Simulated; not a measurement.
# Cl2N2Ni2, a composed functional: a self-consistent calculation at fixed positions

Program: an electronic-structure code (development build), plane waves with its own PAW datasets. The cell is a known structure type with other elements put in, at an estimated volume. It was generated, and needn't be a real material.

## Input

Lengths are in Å, energies in eV and positions fractional. Keys for the starting density, mixing and convergence are left out.

```yaml
crystal:
  lattice:
    - [3.817966, 0.0, 0.0]
    - [0.0, 3.159495, 0.0]
    - [0.0, 0.0, 7.567079]
  atoms:
    - { symbol: Cl, position: [0.0, 0.0, 0.33] }
    - { symbol: Cl, position: [0.5, 0.5, 0.67] }
    - { symbol: "N", position: [0.0, 0.0, 0.95] }
    - { symbol: "N", position: [0.5, 0.5, 0.05] }
    - { symbol: Ni, position: [0.0, 0.5, 0.1], spin: 2.0 }
    - { symbol: Ni, position: [0.5, 0.0, 0.9], spin: -2.0 }
kpoints:
  mp_grid: { grid: [5, 6, 3], shift: [0, 0, 0] }
magnetization:
  spin_polarized: true
scf:
  occupations: { method: fermi_dirac, width: 0.014 }
hamiltonian:
  pseudopotentials: { kind: paw }
  xc:
    exchange: pbe
    correlation: pbe
    exx: [{ coeff: 0.313, omega: 0.735 }, { coeff: 0.047 }]
basis:
  ecutwfc: 420
```

## Result

- Free energy: -14601.2583 eV per cell, -2433.5430 eV per atom (its zero depends on the PAW datasets)
- Energy extrapolated to zero smearing: -14601.2580 eV per cell
- Valence electrons: 60
- k-points at the start of the run: 24
- Spin: collinear
- Total spin moment of the cell: about 0.0 μB

Electrons near each atom are the smooth valence density's integral over a sphere (radii in Å: Cl 1.28, N 1.02, Ni 1.38). The spheres may overlap, only waves up to 11 Å⁻¹ are summed, and the values aren't ionic charges. The spin moments are the program's own, from other spheres that don't overlap.

| Atom | Electrons | Spin moment, μB |
|---|---|---|
| Cl 1 | 6.18 | 0.07 |
| Cl 2 | 6.18 | 0.07 |
| N 3 | 4.74 | 0.75 |
| N 4 | 4.74 | 0.75 |
| Ni 5 | 18.29 | -0.96 |
| Ni 6 | 18.29 | -0.96 |

Long-wave Fourier components of the smooth valence density, as its integral over the cell times exp(-iG·r), in electrons:

| h k l | d, Å | Re | Im |
|---|---|---|---|
| 0 0 1 | 7.567 | 30.3 | 0.00 |
| 0 0 2 | 3.784 | 10.5 | 0.00 |
| 1 0 1 | 3.409 | 0.00 | -21.5 |
| 1 0 -1 | 3.409 | 0.00 | 21.5 |
| 0 1 1 | 2.916 | 0.00 | 11.7 |
| 0 1 -1 | 2.916 | 0.00 | -11.7 |
| 1 0 2 | 2.688 | 0.00 | -15.8 |
| 1 0 -2 | 2.688 | 0.00 | 15.8 |
| 0 0 3 | 2.522 | 1.10 | 0.00 |
| 1 1 0 | 2.434 | -13.9 | 0.00 |
| 1 -1 0 | 2.434 | -13.9 | 0.00 |
| 0 1 2 | 2.425 | 0.00 | 30.0 |
| 0 1 -2 | 2.425 | 0.00 | -30.0 |
| 1 1 1 | 2.317 | -16.1 | 0.00 |

This state isn't known to be the ground state.
